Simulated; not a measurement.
# SnB2O6Cd, a composed functional: a self-consistent calculation at fixed positions

Program: an electronic-structure code (development build), plane waves with its own PAW datasets. The cell is a known structure type with other elements put in, at an estimated volume, with no exact symmetry. It was generated, and needn't be a real material.

## Input

Lengths are in Å, energies in eV and positions fractional. Keys for the starting density, mixing and convergence are left out.

```yaml
crystal:
  lattice:
    - [2.36207723, 4.1056727, -0.0258442]
    - [-2.3187816, 4.0806759, -0.02846763]
    - [-2.33043962, 1.31873612, 4.88935135]
  atoms:
    - { symbol: Sn, position: [0.499018, 0.997285, 0.498939] }
    - { symbol: B, position: [0.267499, 0.458267, 0.814279] }
    - { symbol: B, position: [0.727873, 0.540447, 0.190524] }
    - { symbol: O, position: [0.527001, 0.236105, 0.737614] }
    - { symbol: O, position: [0.230412, 0.781143, 0.736781] }
    - { symbol: O, position: [0.974853, 0.495982, 0.735079] }
    - { symbol: O, position: [0.478825, 0.76, 0.266123] }
    - { symbol: O, position: [0.759445, 0.212448, 0.264186] }
    - { symbol: O, position: [0.025258, 0.497144, 0.263732] }
    - { symbol: Cd, position: [0.00438, 0.00276, 0.002806] }
kpoints:
  mp_grid: { grid: [5, 5, 4], shift: [0.5, 0.5, 0.5] }
magnetization:
  spin_polarized: false
scf:
  occupations: { method: gaussian, width: 0.0192 }
  lower_state_search: "off"
hamiltonian:
  pseudopotentials: { kind: paw }
  xc:
    exchange: { pbe: { weight: 1.0, kappa: 1.294, mu: 0.2386 } }
    correlation: { pbe: { weight: 1.0, beta: 0.0878 } }
basis:
  ecutwfc: 420
```

## Result

- Free energy: -18040.4625 eV per cell, -1804.0463 eV per atom (its zero depends on the PAW datasets)
- Energy extrapolated to zero smearing: -18040.4625 eV per cell
- Valence electrons: 76
- k-points at the start of the run: 50
- Spin: not polarised

Electrons near each atom are the smooth valence density's integral over a sphere (radii in Å: Sn 1.40, B 1.15, O 0.95, Cd 1.40). The spheres may overlap, only waves up to 11 Å⁻¹ are summed, and the values aren't ionic charges.

| Atom | Electrons |
|---|---|
| Sn 1 | 12.46 |
| B 2 | 5.85 |
| B 3 | 5.82 |
| O 4 | 5.95 |
| O 5 | 5.99 |
| O 6 | 5.96 |
| O 7 | 6.00 |
| O 8 | 5.97 |
| O 9 | 5.96 |
| Cd 10 | 19.22 |

Long-wave Fourier components of the smooth valence density, as its integral over the cell times exp(-iG·r), in electrons:

| h k l | d, Å | Re | Im |
|---|---|---|---|
| 0 0 1 | 4.899 | 4.63 | -0.36 |
| 1 1 0 | 3.957 | 6.36 | -0.61 |
| 1 0 0 | 3.928 | 6.50 | -0.28 |
| 0 1 1 | 3.892 | 6.44 | -0.90 |
| 1 0 -1 | 3.577 | 14.3 | -0.60 |
| 1 1 1 | 3.555 | 14.0 | -0.41 |
| 0 1 0 | 3.555 | 14.0 | -0.28 |
| 1 1 -1 | 2.753 | 28.0 | -0.22 |
| 1 0 1 | 2.723 | 27.5 | -0.22 |
| 0 1 2 | 2.709 | 27.5 | -0.24 |
| 0 0 2 | 2.450 | -6.00 | -0.11 |
| 1 0 -2 | 2.392 | 4.16 | 0.22 |
| 0 1 -1 | 2.387 | 4.28 | -0.08 |
| 1 1 2 | 2.373 | 4.26 | -1.28 |

This state isn't known to be the ground state.
